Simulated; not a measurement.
# Fe2PbClO2, a composed functional: a self-consistent calculation at fixed positions

Program: an electronic-structure code (development build), plane waves with its own PAW datasets. The cell is a crystal's, with a point defect. It was generated, and needn't be a real material.

## Input

Lengths are in Å, energies in eV and positions fractional. Keys for the starting density, mixing and convergence are left out.

```yaml
crystal:
  lattice:
    - [3.742776, -0.088351, 0.010328]
    - [-0.185047, 8.336359, -0.253502]
    - [0.009022, -0.10573, 3.398588]
  atoms:
    - { symbol: Fe, position: [0.263733, 0.11657, 0.732947], spin: 4.0 }
    - { symbol: Fe, position: [0.729101, 0.886276, 0.25299], spin: 4.0 }
    - { symbol: Pb, position: [0.244896, 0.333666, 0.253419] }
    - { symbol: Cl, position: [0.74403, 0.665379, 0.732588] }
    - { symbol: O, position: [0.249358, 0.948241, 0.247631] }
    - { symbol: O, position: [0.737112, 0.05609, 0.744502] }
kpoints:
  mp_grid: { grid: [3, 1, 3], shift: [0, 0, 0] }
magnetization:
  spin_polarized: true
scf:
  occupations: { method: fermi_dirac }
hamiltonian:
  pseudopotentials: { kind: paw }
  xc:
    exchange: pbe
    correlation: pbe
    exx: { coeff: 0.141, omega: 0.222 }
basis:
  ecutwfc: 420
```

## Result

The hybrid ran on the mesh above. Its free energy and density were then corrected to a 5×2×5 mesh, by adding the change that a PBE run showed between the two meshes.

- Free energy: -23080.9905 eV per cell, -3846.8317 eV per atom (its zero depends on the PAW datasets)
- Valence electrons: 65
- k-points at the start of the run: 5
- Spin: collinear
- Total spin moment of the cell: about 7.2 μB

Electrons near each atom are the smooth valence density's integral over a sphere (radii in Å: Fe 1.40, Pb 1.40, Cl 1.28, O 0.95). The spheres may overlap, only waves up to 11 Å⁻¹ are summed, and the values aren't ionic charges. The spin moments are the program's own, from other spheres that don't overlap.

| Atom | Electrons | Spin moment, μB |
|---|---|---|
| Fe 1 | 15.96 | 2.94 |
| Fe 2 | 15.46 | 3.63 |
| Pb 3 | 12.11 | -0.18 |
| Cl 4 | 6.21 | 0.10 |
| O 5 | 5.72 | 0.30 |
| O 6 | 5.70 | 0.18 |

Long-wave Fourier components of the smooth valence density, as its integral over the cell times exp(-iG·r), in electrons:

| h k l | d, Å | Re | Im |
|---|---|---|---|
| 0 1 0 | 8.318 | 23.9 | -5.75 |
| 0 2 0 | 4.159 | 3.98 | 3.69 |
| 1 0 0 | 3.740 | -2.97 | -4.86 |
| 1 -1 0 | 3.471 | 21.3 | 2.67 |
| 0 0 1 | 3.394 | -2.22 | -4.21 |
| 1 1 0 | 3.354 | -25.6 | 1.54 |
| 0 1 -1 | 3.212 | -9.18 | -1.28 |
| 0 1 1 | 3.077 | 7.51 | 2.33 |
| 1 -2 0 | 2.846 | 6.53 | 2.17 |
| 0 3 0 | 2.773 | 2.30 | 0.24 |
| 1 2 0 | 2.720 | -7.86 | 2.27 |
| 0 2 -1 | 2.712 | -34.6 | 0.02 |
| 0 2 1 | 2.554 | 32.8 | 2.27 |
| 1 0 1 | 2.517 | 3.70 | 0.36 |

This state isn't known to be the ground state.
